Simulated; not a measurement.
# O, r2SCAN: a self-consistent calculation at fixed positions

Program: an electronic-structure code (development build), plane waves with its own PAW datasets. The system is an isolated atom, molecule or cluster in a periodic box.

## Input

Lengths are in Å, energies in eV and positions fractional. Keys for the starting density, mixing and convergence are left out.

```yaml
crystal:
  lattice:
    - [10.261578, 0.0, 0.0]
    - [0.0, 11.082287, 0.0]
    - [0.0, 0.0, 8.283253]
  atoms:
    - { symbol: O, position: [0.971076, 0.433677, 0.84048] }
kpoints:
  mp_grid: { grid: [1, 1, 1], shift: [0.0, 0.0, 0.0] }
magnetization:
  spin_polarized: false
scf:
  occupations: { method: gaussian, width: 0.0149 }
  lower_state_search: "off"
hamiltonian:
  pseudopotentials: { kind: paw }
  xc: r2scan
basis:
  ecutwfc: 500
```

## Result

- Free energy: -560.2852 eV per cell, -560.2852 eV per atom (its zero depends on the PAW datasets)
- Energy extrapolated to zero smearing: -560.2737 eV per cell
- Valence electrons: 6
- k-points at the start of the run: 1
- Spin: not polarised

Electrons near each atom are the smooth valence density's integral over a sphere (radii in Å: O 0.95). The spheres may overlap, only waves up to 11 Å⁻¹ are summed, and the values aren't ionic charges.

| Atom | Electrons |
|---|---|
| O 1 | 5.02 |

Long-wave Fourier components of the smooth valence density, as its integral over the cell times exp(-iG·r), in electrons:

| h k l | d, Å | Re | Im |
|---|---|---|---|
| 0 1 0 | 11.082 | -5.33 | -2.36 |
| 1 0 0 | 10.262 | 5.71 | 1.05 |
| 0 0 1 | 8.283 | 3.07 | 4.81 |
| 1 1 0 | 7.529 | -4.66 | -3.18 |
| 1 -1 0 | 7.529 | -5.49 | 1.31 |
| 0 1 1 | 6.635 | -0.84 | -5.48 |
| 0 1 -1 | 6.635 | -4.62 | 3.06 |
| 1 0 1 | 6.445 | 2.08 | 5.11 |
| 1 0 -1 | 6.445 | 3.76 | -4.04 |
| 1 1 1 | 5.572 | 0.16 | -5.37 |
| 1 1 -1 | 5.572 | -4.94 | 2.11 |
| 1 -1 1 | 5.572 | -3.86 | -3.73 |
| 1 -1 -1 | 5.572 | -1.76 | 5.07 |
| 0 2 0 | 5.541 | 3.61 | 3.97 |

This state isn't known to be the ground state.
